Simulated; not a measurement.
# SrZrO3, B3LYP: a self-consistent calculation at fixed positions

Program: an electronic-structure code (development build), plane waves with its own PAW datasets. The cell matches entry 1010901 of the Crystallography Open Database, at 1.022 times its volume per atom.

## Input

Lengths are in Å, energies in eV and positions fractional. Keys for the starting density, mixing and convergence are left out.

```yaml
crystal:
  lattice:
    - [4.123205, 0.0, 0.0]
    - [0.0, 4.123205, 0.0]
    - [0.0, 0.0, 4.123205]
  atoms:
    - { symbol: Sr, position: [0.0, 0.0, 0.0] }
    - { symbol: Zr, position: [0.5, 0.5, 0.5] }
    - { symbol: O, position: [0.0, 0.0, 0.5] }
    - { symbol: O, position: [0.5, 0.0, 0.0] }
    - { symbol: O, position: [0.0, 0.5, 0.0] }
kpoints:
  mp_grid: { grid: [3, 3, 3], shift: [0, 0, 0] }
magnetization:
  spin_polarized: false
scf:
  occupations: { method: fermi_dirac }
hamiltonian:
  pseudopotentials: { kind: paw }
  xc: b3lyp
basis:
  ecutwfc: 420
```

## Result

The hybrid ran on the mesh above. Its free energy and density were then corrected to a 5×5×5 mesh, by adding the change that a BLYP run showed between the two meshes.

- Free energy: -9454.2545 eV per cell, -1890.8509 eV per atom (its zero depends on the PAW datasets)
- Valence electrons: 40
- k-points at the start of the run: 4
- Spin: not polarised

Electrons near each atom are the smooth valence density's integral over a sphere (radii in Å: Sr 1.40, Zr 1.40, O 0.95). The spheres may overlap, only waves up to 11 Å⁻¹ are summed, and the values aren't ionic charges.

| Atom | Electrons |
|---|---|
| Sr 1 | 9.35 |
| Zr 2 | 9.25 |
| O 3 | 5.67 |
| O 4 | 5.67 |
| O 5 | 5.67 |

Long-wave Fourier components of the smooth valence density, as its integral over the cell times exp(-iG·r), in electrons:

| h k l | d, Å | Re | Im |
|---|---|---|---|
| 0 0 1 | 4.123 | 4.32 | 0.00 |
| 0 1 0 | 4.123 | 4.32 | 0.00 |
| 1 0 0 | 4.123 | 4.32 | 0.00 |
| 0 1 1 | 2.916 | 5.70 | 0.00 |
| 0 1 -1 | 2.916 | 5.70 | 0.00 |
| 1 0 1 | 2.916 | 5.70 | 0.00 |
| 1 0 -1 | 2.916 | 5.70 | 0.00 |
| 1 1 0 | 2.916 | 5.70 | 0.00 |
| 1 -1 0 | 2.916 | 5.70 | 0.00 |
| 1 1 1 | 2.381 | -12.1 | 0.00 |
| 1 1 -1 | 2.381 | -12.1 | 0.00 |
| 1 -1 1 | 2.381 | -12.1 | 0.00 |
| 1 -1 -1 | 2.381 | -12.1 | 0.00 |
| 0 0 2 | 2.062 | 15.5 | 0.00 |

This state isn't known to be the ground state.
